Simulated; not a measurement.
# YB12, a composed functional: a self-consistent calculation at fixed positions

Program: an electronic-structure code (development build), plane waves with its own PAW datasets. The cell is a known structure type with other elements put in, at an estimated volume. It was generated, and needn't be a real material.

## Input

Lengths are in Å, energies in eV and positions fractional. Keys for the starting density, mixing and convergence are left out.

```yaml
crystal:
  lattice:
    - [0.0, 3.891504, 3.891504]
    - [3.891504, 0.0, 3.891504]
    - [3.891504, 3.891504, 0.0]
  atoms:
    - { symbol: "Y", position: [0.0, 0.0, 0.0] }
    - { symbol: B, position: [0.83964, 0.5, 0.5] }
    - { symbol: B, position: [0.83964, 0.5, 0.16036] }
    - { symbol: B, position: [0.5, 0.83964, 0.16036] }
    - { symbol: B, position: [0.5, 0.83964, 0.5] }
    - { symbol: B, position: [0.16036, 0.5, 0.5] }
    - { symbol: B, position: [0.5, 0.16036, 0.5] }
    - { symbol: B, position: [0.5, 0.16036, 0.83964] }
    - { symbol: B, position: [0.16036, 0.5, 0.83964] }
    - { symbol: B, position: [0.16036, 0.83964, 0.5] }
    - { symbol: B, position: [0.5, 0.5, 0.83964] }
    - { symbol: B, position: [0.5, 0.5, 0.16036] }
    - { symbol: B, position: [0.83964, 0.16036, 0.5] }
kpoints:
  mp_grid: { grid: [4, 4, 4], shift: [0.0, 0.0, 0.0] }
magnetization:
  spin_polarized: false
scf:
  occupations: { method: tetrahedron }
  lower_state_search: "off"
hamiltonian:
  pseudopotentials: { kind: paw }
  xc:
    exchange: { pbe: { weight: 1.0, kappa: 0.904, mu: 0.2294 } }
    correlation: lyp
basis:
  ecutwfc: 420
```

## Result

- Free energy: -5733.6576 eV per cell, -441.0506 eV per atom (its zero depends on the PAW datasets)
- Valence electrons: 47
- k-points at the start of the run: 8
- Spin: not polarised

Electrons near each atom are the smooth valence density's integral over a sphere (radii in Å: Y 1.40, B 1.15). The spheres may overlap, only waves up to 11 Å⁻¹ are summed, and the values aren't ionic charges.

| Atom | Electrons |
|---|---|
| Y 1 | 8.88 |
| B 2 | 3.18 |
| B 3 | 3.18 |
| B 4 | 3.18 |
| B 5 | 3.18 |
| B 6 | 3.18 |
| B 7 | 3.18 |
| B 8 | 3.18 |
| B 9 | 3.18 |
| B 10 | 3.18 |
| B 11 | 3.18 |
| B 12 | 3.18 |
| B 13 | 3.18 |

Long-wave Fourier components of the smooth valence density, as its integral over the cell times exp(-iG·r), in electrons:

| h k l | d, Å | Re | Im |
|---|---|---|---|
| 0 0 1 | 4.494 | 1.57 | 0.00 |
| 0 1 0 | 4.494 | 1.57 | 0.00 |
| 1 0 0 | 4.494 | 1.57 | 0.00 |
| 1 1 1 | 4.494 | 1.57 | 0.00 |
| 0 1 1 | 3.892 | 6.10 | 0.00 |
| 1 0 1 | 3.892 | 6.10 | 0.00 |
| 1 1 0 | 3.892 | 6.10 | 0.00 |
| 0 1 -1 | 2.752 | 0.82 | 0.00 |
| 1 0 -1 | 2.752 | 0.82 | 0.00 |
| 1 1 2 | 2.752 | 0.82 | 0.00 |
| 1 2 1 | 2.752 | 0.82 | 0.00 |
| 1 -1 0 | 2.752 | 0.82 | 0.00 |
| 2 1 1 | 2.752 | 0.82 | 0.00 |
| 0 1 2 | 2.347 | 6.30 | 0.00 |

This state isn't known to be the ground state.
